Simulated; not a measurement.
# Ag2InLi, PBE: a self-consistent calculation at fixed positions

Program: an electronic-structure code (development build), plane waves with its own PAW datasets. The cell is strained, with displaced atoms. It was generated, and needn't be a real material.

## Input

Lengths are in Å, energies in eV and positions fractional. Keys for the starting density, mixing and convergence are left out.

```yaml
crystal:
  lattice:
    - [0.014657, 3.248856, 3.382298]
    - [3.346616, 0.073386, 3.32357]
    - [3.367246, 3.210758, 0.052756]
  atoms:
    - { symbol: Ag, position: [0.213146, 0.319438, 0.176966] }
    - { symbol: Ag, position: [0.757021, 0.740989, 0.76077] }
    - { symbol: In, position: [0.998606, 0.978192, 0.008444] }
    - { symbol: Li, position: [0.472926, 0.511911, 0.509261] }
kpoints:
  mp_grid: { grid: [5, 5, 5], shift: [0.5, 0.5, 0.5] }
magnetization:
  spin_polarized: false
scf:
  occupations: { method: fermi_dirac }
  lower_state_search: "off"
hamiltonian:
  pseudopotentials: { kind: paw }
  xc: pbe
basis:
  ecutwfc: 420
```

## Result

- Free energy: -20984.0768 eV per cell, -5246.0192 eV per atom (its zero depends on the PAW datasets)
- Energy extrapolated to zero smearing: -20984.0554 eV per cell
- Valence electrons: 54
- k-points at the start of the run: 63
- Spin: not polarised

Electrons near each atom are the smooth valence density's integral over a sphere (radii in Å: Ag 1.40, In 1.40, Li 1.40). The spheres may overlap, only waves up to 11 Å⁻¹ are summed, and the values aren't ionic charges.

| Atom | Electrons |
|---|---|
| Ag 1 | 18.17 |
| Ag 2 | 18.11 |
| In 3 | 11.60 |
| Li 4 | 2.78 |

Long-wave Fourier components of the smooth valence density, as the integral over the cell of the density times exp(-iG·r), in electrons:

| h k l | d, Å | Re | Im |
|---|---|---|---|
| 1 1 1 | 3.852 | 2.44 | 0.31 |
| 1 0 0 | 3.828 | 11.0 | 0.10 |
| 0 0 1 | 3.768 | 14.3 | 1.13 |
| 0 1 0 | 3.736 | -0.20 | 2.71 |
| 0 1 1 | 3.349 | -17.0 | 0.28 |
| 1 1 0 | 3.325 | -16.7 | 3.99 |
| 1 0 1 | 3.192 | -13.4 | -7.08 |
| 1 0 -1 | 2.362 | 27.5 | -1.33 |
| 1 2 1 | 2.357 | 27.4 | -0.57 |
| 2 1 1 | 2.343 | 26.3 | 4.63 |
| 1 1 2 | 2.323 | 24.8 | 5.51 |
| 1 -1 0 | 2.298 | 24.7 | 4.79 |
| 0 1 -1 | 2.264 | 22.8 | -5.35 |
| 1 2 2 | 2.021 | 6.10 | 1.30 |

This state isn't known to be the ground state.
